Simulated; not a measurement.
# Se3Ag3Ge3, r2SCAN with spin-orbit coupling: a self-consistent calculation at fixed positions

Program: an electronic-structure code (development build), plane waves with its own PAW datasets. The cell is a known structure type with other elements put in, then strained and with its atoms displaced. It was generated, and needn't be a real material.

## Input

Lengths are in Å, energies in eV and positions fractional. Keys for the starting density, mixing and convergence are left out.

```yaml
crystal:
  lattice:
    - [6.922424, 0.049504, -0.031922]
    - [-3.41834, 5.906685, 0.062888]
    - [-0.018859, 0.032013, 4.024256]
  atoms:
    - { symbol: Se, position: [0.580491, 0.002546, 0.993894] }
    - { symbol: Se, position: [0.413121, 0.413502, 0.005892] }
    - { symbol: Se, position: [0.997727, 0.574862, 0.998036] }
    - { symbol: Ag, position: [0.330584, 0.661797, 0.489348] }
    - { symbol: Ag, position: [0.670208, 0.336304, 0.490559] }
    - { symbol: Ag, position: [0.994672, 0.995925, 0.001094] }
    - { symbol: Ge, position: [0.252094, 0.002176, 0.489401] }
    - { symbol: Ge, position: [0.760695, 0.761722, 0.502305] }
    - { symbol: Ge, position: [0.000412, 0.247145, 0.511653] }
kpoints:
  mp_grid: { grid: [3, 3, 5], shift: [0.0, 0.5, 0.5] }
magnetization:
  noncollinear: true
  spin_orbit: true
scf:
  occupations: { method: fermi_dirac, width: 0.0527 }
hamiltonian:
  pseudopotentials: { kind: paw_fr }
  xc: r2scan
basis:
  ecutwfc: 500
```

## Result

- Free energy: -52110.3552 eV per cell, -5790.0395 eV per atom (its zero depends on the PAW datasets)
- Energy extrapolated to zero smearing: -52110.3377 eV per cell
- Valence electrons: 147
- k-points at the start of the run: 23
- Spin: spinor wavefunctions, with every site's spin moment under 0.01 μB

Electrons near each atom are the smooth valence density's integral over a sphere (radii in Å: Se 1.40, Ag 1.40, Ge 1.40). The spheres may overlap, only waves up to 11 Å⁻¹ are summed, and the values aren't ionic charges.

| Atom | Electrons |
|---|---|
| Se 1 | 14.95 |
| Se 2 | 14.94 |
| Se 3 | 14.93 |
| Ag 4 | 18.13 |
| Ag 5 | 18.15 |
| Ag 6 | 18.35 |
| Ge 7 | 12.75 |
| Ge 8 | 12.79 |
| Ge 9 | 12.79 |

Long-wave Fourier components of the smooth valence density, as its integral over the cell times exp(-iG·r), in electrons:

| h k l | d, Å | Re | Im |
|---|---|---|---|
| 1 0 0 | 6.016 | 3.21 | 0.26 |
| 1 -1 0 | 5.941 | 1.82 | 0.46 |
| 0 1 0 | 5.930 | 2.13 | -1.01 |
| 0 0 1 | 4.024 | -9.88 | -1.58 |
| 2 -1 0 | 3.461 | 18.0 | -0.65 |
| 1 1 0 | 3.455 | 15.7 | 3.26 |
| 1 -2 0 | 3.412 | 18.2 | 0.22 |
| 1 -1 -1 | 3.357 | 9.10 | 0.05 |
| 0 1 1 | 3.355 | 8.26 | 0.49 |
| 1 0 -1 | 3.345 | 8.74 | -1.41 |
| 1 0 1 | 3.344 | 6.05 | 1.82 |
| 1 -1 1 | 3.307 | 6.09 | -0.02 |
| 0 1 -1 | 3.305 | 7.38 | -1.17 |
| 2 0 0 | 3.008 | 11.2 | 3.15 |

This state isn't known to be the ground state.
